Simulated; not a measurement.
# S2TlCo2, a composed functional: a self-consistent calculation at fixed positions

Program: an electronic-structure code (development build), plane waves with its own PAW datasets. The cell is strained, with displaced atoms. It was generated, and needn't be a real material.

## Input

Lengths are in Å, energies in eV and positions fractional. Keys for the starting density, mixing and convergence are left out.

```yaml
crystal:
  lattice:
    - [0.066184, 3.811625, 0.01558]
    - [3.498826, 0.066184, -0.007023]
    - [1.794666, 1.911926, -6.085281]
  atoms:
    - { symbol: S, position: [0.346794, 0.354808, 0.285559] }
    - { symbol: S, position: [0.685388, 0.695288, 0.684799] }
    - { symbol: Tl, position: [0.995581, 0.979188, 0.016829] }
    - { symbol: Co, position: [0.740895, 0.260424, 0.502596] }
    - { symbol: Co, position: [0.25013, 0.744839, 0.50809] }
kpoints:
  mp_grid: { grid: [5, 5, 3], shift: [0.5, 0.5, 0.0] }
magnetization:
  spin_polarized: false
scf:
  occupations: { method: gaussian, width: 0.0107 }
  lower_state_search: "off"
hamiltonian:
  pseudopotentials: { kind: paw }
  xc:
    exchange: { pbe: { weight: 1.0, kappa: 1.182, mu: 0.177 } }
    correlation: { pbe: { weight: 1.0, beta: 0.084 } }
basis:
  ecutwfc: 420
```

## Result

- Free energy: -23373.7610 eV per cell, -4674.7522 eV per atom (its zero depends on the PAW datasets)
- Energy extrapolated to zero smearing: -23373.7606 eV per cell
- Valence electrons: 59
- k-points at the start of the run: 38
- Spin: not polarised

Electrons near each atom are the smooth valence density's integral over a sphere (radii in Å: S 1.32, Tl 1.40, Co 1.39). The spheres may overlap, only waves up to 11 Å⁻¹ are summed, and the values aren't ionic charges.

| Atom | Electrons |
|---|---|
| S 1 | 5.56 |
| S 2 | 5.92 |
| Tl 3 | 11.21 |
| Co 4 | 17.49 |
| Co 5 | 17.37 |

Long-wave Fourier components of the smooth valence density, as the integral over the cell of the density times exp(-iG·r), in electrons:

| h k l | d, Å | Re | Im |
|---|---|---|---|
| 0 0 1 | 6.089 | -23.5 | -0.38 |
| 1 0 0 | 3.645 | 4.18 | 0.54 |
| 1 0 1 | 3.627 | 4.86 | -0.61 |
| 0 1 1 | 3.365 | 4.36 | 0.43 |
| 0 1 0 | 3.357 | 3.44 | 1.47 |
| 0 0 2 | 3.045 | 28.0 | -4.00 |
| 1 0 -1 | 2.790 | 10.9 | -0.01 |
| 1 0 2 | 2.766 | 8.70 | -0.73 |
| 0 1 2 | 2.655 | 9.24 | -0.34 |
| 0 1 -1 | 2.644 | 11.1 | 0.43 |
| 1 1 1 | 2.624 | -13.7 | 0.16 |
| 1 -1 0 | 2.531 | -13.5 | -1.38 |
| 1 1 0 | 2.412 | 25.7 | 1.55 |
| 1 1 2 | 2.408 | 27.1 | -1.46 |

This state isn't known to be the ground state. Spin polarisation was switched off, and a magnetic state may lie much lower.
